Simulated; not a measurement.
# Ba2CuWO6, a composed functional: a self-consistent calculation at fixed positions

Program: an electronic-structure code (development build), plane waves with its own PAW datasets. The cell is strained, with displaced atoms. It was generated, and needn't be a real material.

## Input

Lengths are in Å, energies in eV and positions fractional. Keys for the starting density, mixing and convergence are left out.

```yaml
crystal:
  lattice:
    - [-0.084193, 5.513208, -0.022763]
    - [5.580003, -0.084193, -0.095708]
    - [2.82218, 2.732173, -4.443164]
  atoms:
    - { symbol: Ba, position: [0.755648, 0.257631, 0.480625] }
    - { symbol: Ba, position: [0.258456, 0.730528, 0.497909] }
    - { symbol: Cu, position: [0.001318, 0.989633, 0.987702] }
    - { symbol: W, position: [0.4788, 0.475432, 0.023206] }
    - { symbol: O, position: [0.223862, 0.260135, 0.009979] }
    - { symbol: O, position: [0.275248, 0.786096, 0.983592] }
    - { symbol: O, position: [0.736347, 0.710322, 0.025953] }
    - { symbol: O, position: [0.755552, 0.25775, 0.976184] }
    - { symbol: O, position: [0.276605, 0.281986, 0.425774] }
    - { symbol: O, position: [0.696891, 0.719909, 0.564034] }
kpoints:
  mp_grid: { grid: [4, 4, 4], shift: [0.5, 0.0, 0.5] }
magnetization:
  spin_polarized: false
scf:
  occupations: { method: cold, width: 0.0384 }
  lower_state_search: "off"
hamiltonian:
  pseudopotentials: { kind: paw }
  xc: { exchange: { b88: 0.55, rpw86: 0.45 }, correlation: lyp }
basis:
  ecutwfc: 420
```

## Result

- Free energy: -32469.8506 eV per cell, -3246.9851 eV per atom (its zero depends on the PAW datasets)
- Energy extrapolated to zero smearing: -32469.8498 eV per cell
- Valence electrons: 89
- k-points at the start of the run: 32
- Spin: not polarised

Electrons near each atom are the smooth valence density's integral over a sphere (radii in Å: Ba 1.40, Cu 1.40, W 1.40, O 0.95). The spheres may overlap, only waves up to 11 Å⁻¹ are summed, and the values aren't ionic charges.

| Atom | Electrons |
|---|---|
| Ba 1 | 7.42 |
| Ba 2 | 7.41 |
| Cu 3 | 18.88 |
| W 4 | 13.56 |
| O 5 | 5.77 |
| O 6 | 5.70 |
| O 7 | 5.77 |
| O 8 | 5.71 |
| O 9 | 5.87 |
| O 10 | 5.72 |

Long-wave Fourier components of the smooth valence density, as its integral over the cell times exp(-iG·r), in electrons:

| h k l | d, Å | Re | Im |
|---|---|---|---|
| 0 1 1 | 4.779 | 4.21 | 2.21 |
| 1 0 1 | 4.684 | 5.35 | 0.95 |
| 1 0 0 | 4.647 | 3.61 | -1.47 |
| 0 1 0 | 4.633 | 2.81 | -0.64 |
| 0 0 1 | 4.382 | 26.0 | -1.06 |
| 1 -1 0 | 3.981 | 24.9 | 0.30 |
| 1 1 1 | 3.861 | 24.6 | 1.74 |
| 1 -1 -1 | 2.973 | 19.7 | -0.70 |
| 1 1 2 | 2.941 | 19.2 | 2.93 |
| 1 -1 1 | 2.920 | 19.1 | -4.40 |
| 1 1 0 | 2.855 | 18.8 | -1.85 |
| 0 2 1 | 2.788 | 18.1 | 5.64 |
| 2 0 1 | 2.756 | 17.7 | 2.62 |
| 0 1 2 | 2.625 | 13.1 | 4.34 |

This state isn't known to be the ground state.
